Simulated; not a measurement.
# Bi4Sm2Au2, PBE: a self-consistent calculation at fixed positions

Program: an electronic-structure code (development build), plane waves with its own PAW datasets. The cell is strained, with displaced atoms. It was generated, and needn't be a real material.

## Input

Lengths are in Å, energies in eV and positions fractional. Keys for the starting density, mixing and convergence are left out.

```yaml
crystal:
  lattice:
    - [4.462244, -0.013885, -0.022885]
    - [-0.013885, 4.515357, 0.013792]
    - [-0.048502, 0.029231, 9.614259]
  atoms:
    - { symbol: Bi, position: [0.302569, 0.239702, 0.796812] }
    - { symbol: Bi, position: [0.772088, 0.764068, 0.196052] }
    - { symbol: Sm, position: [0.709325, 0.842229, 0.739414] }
    - { symbol: Sm, position: [0.19329, 0.254827, 0.266914] }
    - { symbol: Bi, position: [0.835251, 0.276003, 0.502309] }
    - { symbol: Bi, position: [0.200242, 0.700094, 0.498743] }
    - { symbol: Au, position: [0.757819, 0.184302, 0.019212] }
    - { symbol: Au, position: [0.241606, 0.772667, 0.020641] }
kpoints:
  mp_grid: { grid: [4, 4, 2], shift: [0.5, 0.5, 0.5] }
magnetization:
  spin_polarized: true
scf:
  occupations: { method: fermi_dirac }
hamiltonian:
  pseudopotentials: { kind: paw }
  xc: pbe
basis:
  ecutwfc: 420
```

## Result

- Free energy: -92373.2840 eV per cell, -11546.6605 eV per atom (its zero depends on the PAW datasets)
- Energy extrapolated to zero smearing: -92373.0555 eV per cell
- Valence electrons: 130
- k-points at the start of the run: 16
- Spin: collinear
- Total spin moment of the cell: about 0.1 μB

Electrons near each atom are the smooth valence density's integral over a sphere (radii in Å: Bi 1.40, Sm 1.40, Au 1.40). The spheres may overlap, only waves up to 11 Å⁻¹ are summed, and the values aren't ionic charges. The spin moments are the program's own, from other spheres that don't overlap.

| Atom | Electrons | Spin moment, μB |
|---|---|---|
| Bi 1 | 13.02 | 0.02 |
| Bi 2 | 13.11 | -0.01 |
| Sm 3 | 13.96 | -5.45 |
| Sm 4 | 13.97 | 5.50 |
| Bi 5 | 13.21 | 0.00 |
| Bi 6 | 13.17 | 0.00 |
| Au 7 | 17.96 | 0.00 |
| Au 8 | 17.89 | 0.00 |

Long-wave Fourier components of the smooth valence density, as the integral over the cell of the density times exp(-iG·r), in electrons:

| h k l | d, Å | Re | Im |
|---|---|---|---|
| 0 0 1 | 9.614 | 14.1 | -4.16 |
| 0 0 2 | 4.807 | 10.5 | -7.72 |
| 0 1 0 | 4.515 | 10.9 | -1.26 |
| 1 0 0 | 4.462 | 9.60 | -0.18 |
| 0 1 1 | 4.096 | 12.5 | 7.70 |
| 0 1 -1 | 4.077 | 13.1 | -2.89 |
| 1 0 -1 | 4.063 | -5.25 | 13.3 |
| 1 0 1 | 4.032 | -10.1 | -9.46 |
| 0 1 2 | 3.301 | 10.0 | -0.18 |
| 1 0 -2 | 3.287 | -4.30 | 0.63 |
| 0 1 -2 | 3.281 | -16.7 | 5.06 |
| 1 0 2 | 3.254 | 21.8 | -2.66 |
| 0 0 3 | 3.205 | -2.74 | -10.2 |
| 1 -1 0 | 3.184 | -8.66 | 12.9 |

This state isn't known to be the ground state. An open f shell has many self-consistent states, and a run often ends in a higher one.
